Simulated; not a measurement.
# Tm2SO2, r2SCAN: a self-consistent calculation at fixed positions

Program: an electronic-structure code (development build), plane waves with its own PAW datasets. The cell is strained, with displaced atoms. It was generated, and needn't be a real material.

## Input

Lengths are in Å, energies in eV and positions fractional. Keys for the starting density, mixing and convergence are left out.

```yaml
crystal:
  lattice:
    - [1.987522, 3.274337, 0.041945]
    - [-1.894438, 3.220595, 0.035817]
    - [0.01068, 0.078242, 6.598368]
  atoms:
    - { symbol: Tm, position: [0.346607, 0.315513, 0.291309], spin: 2.0 }
    - { symbol: Tm, position: [0.674522, 0.64766, 0.733746], spin: -2.0 }
    - { symbol: S, position: [0.997985, 0.964393, 0.989884], spin: 0.0 }
    - { symbol: O, position: [0.342042, 0.393347, 0.624622], spin: 0.0 }
    - { symbol: O, position: [0.656476, 0.673865, 0.357801], spin: 0.0 }
kpoints:
  mp_grid: { grid: [5, 6, 3], shift: [0.5, 0.0, 0.5] }
magnetization:
  spin_polarized: true
scf:
  occupations: { method: fermi_dirac, width: 0.0327 }
hamiltonian:
  pseudopotentials: { kind: paw }
  xc: r2scan
basis:
  ecutwfc: 500
```

## Result

- Free energy: -27899.4759 eV per cell, -5579.8952 eV per atom (its zero depends on the PAW datasets)
- Energy extrapolated to zero smearing: -27899.4759 eV per cell
- Valence electrons: 64
- k-points at the start of the run: 46
- Spin: collinear
- Total spin moment of the cell: about 0.0 μB

Electrons near each atom are the smooth valence density's integral over a sphere (radii in Å: Tm 1.40, S 1.32, O 0.95). The spheres may overlap, only waves up to 11 Å⁻¹ are summed, and the values aren't ionic charges. The spin moments are the program's own, from other spheres that don't overlap.

| Atom | Electrons | Spin moment, μB |
|---|---|---|
| Tm 1 | 20.86 | 1.92 |
| Tm 2 | 20.84 | -1.90 |
| S 3 | 5.46 | -0.01 |
| O 4 | 5.76 | -0.01 |
| O 5 | 5.74 | 0.01 |

Long-wave Fourier components of the smooth valence density, as its integral over the cell times exp(-iG·r), in electrons:

| h k l | d, Å | Re | Im |
|---|---|---|---|
| 0 0 1 | 6.597 | -9.91 | 0.49 |
| 1 0 0 | 3.373 | -19.3 | 1.16 |
| 0 0 2 | 3.299 | -28.2 | 5.13 |
| 0 1 0 | 3.291 | -19.4 | 0.13 |
| 1 1 0 | 3.246 | -15.5 | 0.56 |
| 1 0 1 | 3.021 | -11.4 | 4.20 |
| 1 0 -1 | 2.986 | 29.6 | 0.33 |
| 0 1 1 | 2.956 | -11.9 | -1.53 |
| 1 1 1 | 2.940 | 27.1 | 0.62 |
| 0 1 -1 | 2.933 | 29.7 | 6.33 |
| 1 1 -1 | 2.885 | -13.1 | -4.72 |
| 1 0 2 | 2.376 | 16.2 | -5.09 |
| 1 1 2 | 2.341 | 12.3 | -0.62 |
| 1 0 -2 | 2.341 | 12.7 | -0.47 |

This state isn't known to be the ground state. An open f shell has many self-consistent states, and a run often ends in a higher one.
